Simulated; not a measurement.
# Ag3BO3, PBE: a self-consistent calculation at fixed positions

Program: an electronic-structure code (development build), plane waves with its own PAW datasets. The cell is strained, with displaced atoms. It was generated, and needn't be a real material.

## Input

Lengths are in Å, energies in eV and positions fractional. Keys for the starting density, mixing and convergence are left out.

```yaml
crystal:
  lattice:
    - [4.82147, 2.744178, 1.171897]
    - [-4.848555, 2.804779, 1.137281]
    - [0.038939, -5.531388, 1.110156]
  atoms:
    - { symbol: Ag, position: [0.526249, 0.486197, 0.009069] }
    - { symbol: Ag, position: [0.058632, 0.529017, 0.526216] }
    - { symbol: Ag, position: [0.502899, 0.014615, 0.510752] }
    - { symbol: B, position: [0.988003, 0.987528, 0.979103] }
    - { symbol: O, position: [0.85725, 0.134453, 0.003182] }
    - { symbol: O, position: [0.988343, 0.827013, 0.106605] }
    - { symbol: O, position: [0.16576, 0.023282, 0.906197] }
kpoints:
  mp_grid: { grid: [6, 6, 6], shift: [0.0, 0.0, 0.0] }
magnetization:
  spin_polarized: false
scf:
  occupations: { method: gaussian, width: 0.2083 }
  lower_state_search: "off"
hamiltonian:
  pseudopotentials: { kind: paw }
  xc: pbe
basis:
  ecutwfc: 420
```

## Result

- Free energy: -24627.0566 eV per cell, -3518.1509 eV per atom (its zero depends on the PAW datasets)
- Energy extrapolated to zero smearing: -24627.0544 eV per cell
- Valence electrons: 78
- k-points at the start of the run: 112
- Spin: not polarised

Electrons near each atom are the smooth valence density's integral over a sphere (radii in Å: Ag 1.40, B 1.15, O 0.95). The spheres may overlap, only waves up to 11 Å⁻¹ are summed, and the values aren't ionic charges.

| Atom | Electrons |
|---|---|
| Ag 1 | 18.14 |
| Ag 2 | 18.12 |
| Ag 3 | 18.13 |
| B 4 | 6.23 |
| O 5 | 5.91 |
| O 6 | 5.86 |
| O 7 | 6.02 |

Long-wave Fourier components of the smooth valence density, as its integral over the cell times exp(-iG·r), in electrons:

| h k l | d, Å | Re | Im |
|---|---|---|---|
| 1 -1 0 | 4.835 | -8.81 | -5.67 |
| 0 1 -1 | 4.831 | -7.12 | -4.55 |
| 1 0 -1 | 4.779 | -6.59 | 8.13 |
| 1 0 0 | 3.175 | -2.63 | -2.30 |
| 0 1 0 | 3.166 | -1.74 | 0.08 |
| 0 0 1 | 3.150 | 0.48 | 2.07 |
| 1 -2 1 | 2.801 | -13.2 | 7.93 |
| 2 -1 -1 | 2.770 | -14.0 | -3.51 |
| 1 1 -2 | 2.768 | -12.8 | 2.52 |
| 1 1 -1 | 2.653 | 36.8 | -4.82 |
| 1 -1 1 | 2.653 | 37.1 | -8.45 |
| 1 -1 -1 | 2.626 | 38.2 | -2.41 |
| 2 -2 0 | 2.417 | 24.1 | -15.7 |
| 0 2 -2 | 2.416 | 28.4 | -6.91 |

This state isn't known to be the ground state.
